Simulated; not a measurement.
# Ge2Lu2Na2, PBE: a self-consistent calculation at fixed positions

Program: an electronic-structure code (development build), plane waves with its own PAW datasets. The cell is a known structure type with other elements put in, at an estimated volume. It was generated, and needn't be a real material.

## Input

Lengths are in Å, energies in eV and positions fractional. Keys for the starting density, mixing and convergence are left out.

```yaml
crystal:
  lattice:
    - [4.437957, 0.0, 0.0]
    - [0.0, 4.437957, 0.0]
    - [0.0, 0.0, 7.919633]
  atoms:
    - { symbol: Ge, position: [0.75, 0.25, 0.0] }
    - { symbol: Ge, position: [0.25, 0.75, 0.0] }
    - { symbol: Lu, position: [0.25, 0.25, 0.223] }
    - { symbol: Lu, position: [0.75, 0.75, 0.777] }
    - { symbol: Na, position: [0.25, 0.25, 0.622] }
    - { symbol: Na, position: [0.75, 0.75, 0.378] }
kpoints:
  mp_grid: { grid: [4, 4, 3], shift: [0.5, 0.5, 0.5] }
magnetization:
  spin_polarized: false
scf:
  occupations: { method: fermi_dirac, width: 0.0322 }
  lower_state_search: "off"
hamiltonian:
  pseudopotentials: { kind: paw }
  xc: pbe
basis:
  ecutwfc: 420
```

## Result

- Free energy: -41027.2405 eV per cell, -6837.8734 eV per atom (its zero depends on the PAW datasets)
- Energy extrapolated to zero smearing: -41027.2236 eV per cell
- Valence electrons: 96
- k-points at the start of the run: 6
- Spin: not polarised

Electrons near each atom are the smooth valence density's integral over a sphere (radii in Å: Ge 1.40, Lu 1.40, Na 1.40). The spheres may overlap, only waves up to 11 Å⁻¹ are summed, and the values aren't ionic charges.

| Atom | Electrons |
|---|---|
| Ge 1 | 12.96 |
| Ge 2 | 12.96 |
| Lu 3 | 22.84 |
| Lu 4 | 22.84 |
| Na 5 | 8.36 |
| Na 6 | 8.36 |

Long-wave Fourier components of the smooth valence density, as its integral over the cell times exp(-iG·r), in electrons:

| h k l | d, Å | Re | Im |
|---|---|---|---|
| 0 0 1 | 7.920 | 22.0 | 0.00 |
| 0 0 2 | 3.960 | -14.1 | 0.00 |
| 0 1 1 | 3.872 | -28.2 | 0.00 |
| 0 1 -1 | 3.872 | 28.2 | 0.00 |
| 1 0 1 | 3.872 | -28.2 | 0.00 |
| 1 0 -1 | 3.872 | 28.2 | 0.00 |
| 1 1 0 | 3.138 | -28.5 | 0.00 |
| 1 -1 0 | 3.138 | 28.5 | 0.00 |
| 0 1 2 | 2.955 | -24.6 | 0.00 |
| 0 1 -2 | 2.955 | 24.6 | 0.00 |
| 1 0 2 | 2.955 | -24.6 | 0.00 |
| 1 0 -2 | 2.955 | 24.6 | 0.00 |
| 1 1 1 | 2.917 | 22.7 | 0.00 |
| 1 1 -1 | 2.917 | 22.7 | 0.00 |

This state isn't known to be the ground state.
